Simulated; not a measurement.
# SnMg2, r2SCANh: a self-consistent calculation at fixed positions

Program: an electronic-structure code (development build), plane waves with its own PAW datasets. The cell matches entry 1523289 of the Crystallography Open Database, at 1.045 times its volume per atom.

## Input

Lengths are in Å, energies in eV and positions fractional. Keys for the starting density, mixing and convergence are left out.

```yaml
crystal:
  lattice:
    - [0.0, 3.419631, 3.419631]
    - [3.419631, 0.0, 3.419631]
    - [3.419631, 3.419631, 0.0]
  atoms:
    - { symbol: Sn, position: [0.0, 0.0, 0.0] }
    - { symbol: Mg, position: [0.25, 0.25, 0.25] }
    - { symbol: Mg, position: [0.75, 0.75, 0.75] }
kpoints:
  mp_grid: { grid: [3, 3, 3], shift: [0, 0, 0] }
magnetization:
  spin_polarized: false
scf:
  occupations: { method: fermi_dirac }
hamiltonian:
  pseudopotentials: { kind: paw }
  xc: r2scanh
basis:
  ecutwfc: 500
```

## Result

The hybrid ran on the mesh above. Its free energy and density were then corrected to a 5×5×5 mesh, by adding the change that an r2SCAN run showed between the two meshes.

- Free energy: -9891.9912 eV per cell, -3297.3304 eV per atom (its zero depends on the PAW datasets)
- Valence electrons: 34
- k-points at the start of the run: 4
- Spin: not polarised

Electrons near each atom are the smooth valence density's integral over a sphere (radii in Å: Sn 1.40, Mg 1.40). The spheres may overlap, only waves up to 11 Å⁻¹ are summed, and the values aren't ionic charges.

| Atom | Electrons |
|---|---|
| Sn 1 | 12.42 |
| Mg 2 | 8.78 |
| Mg 3 | 8.78 |

Long-wave Fourier components of the smooth valence density, as its integral over the cell times exp(-iG·r), in electrons:

| h k l | d, Å | Re | Im |
|---|---|---|---|
| 0 0 1 | 3.949 | 10.1 | 0.00 |
| 0 1 0 | 3.949 | 10.1 | 0.00 |
| 1 0 0 | 3.949 | 10.1 | 0.00 |
| 1 1 1 | 3.949 | 10.1 | 0.00 |
| 0 1 1 | 3.420 | -5.72 | 0.00 |
| 1 0 1 | 3.420 | -5.72 | 0.00 |
| 1 1 0 | 3.420 | -5.72 | 0.00 |
| 1 2 1 | 2.418 | 19.3 | 0.00 |
| 2 1 1 | 2.418 | 19.3 | 0.00 |
| 0 1 -1 | 2.418 | 19.3 | 0.00 |
| 1 0 -1 | 2.418 | 19.3 | 0.00 |
| 1 1 2 | 2.418 | 19.3 | 0.00 |
| 1 -1 0 | 2.418 | 19.3 | 0.00 |
| 1 2 2 | 2.062 | 5.29 | 0.00 |

This state isn't known to be the ground state.
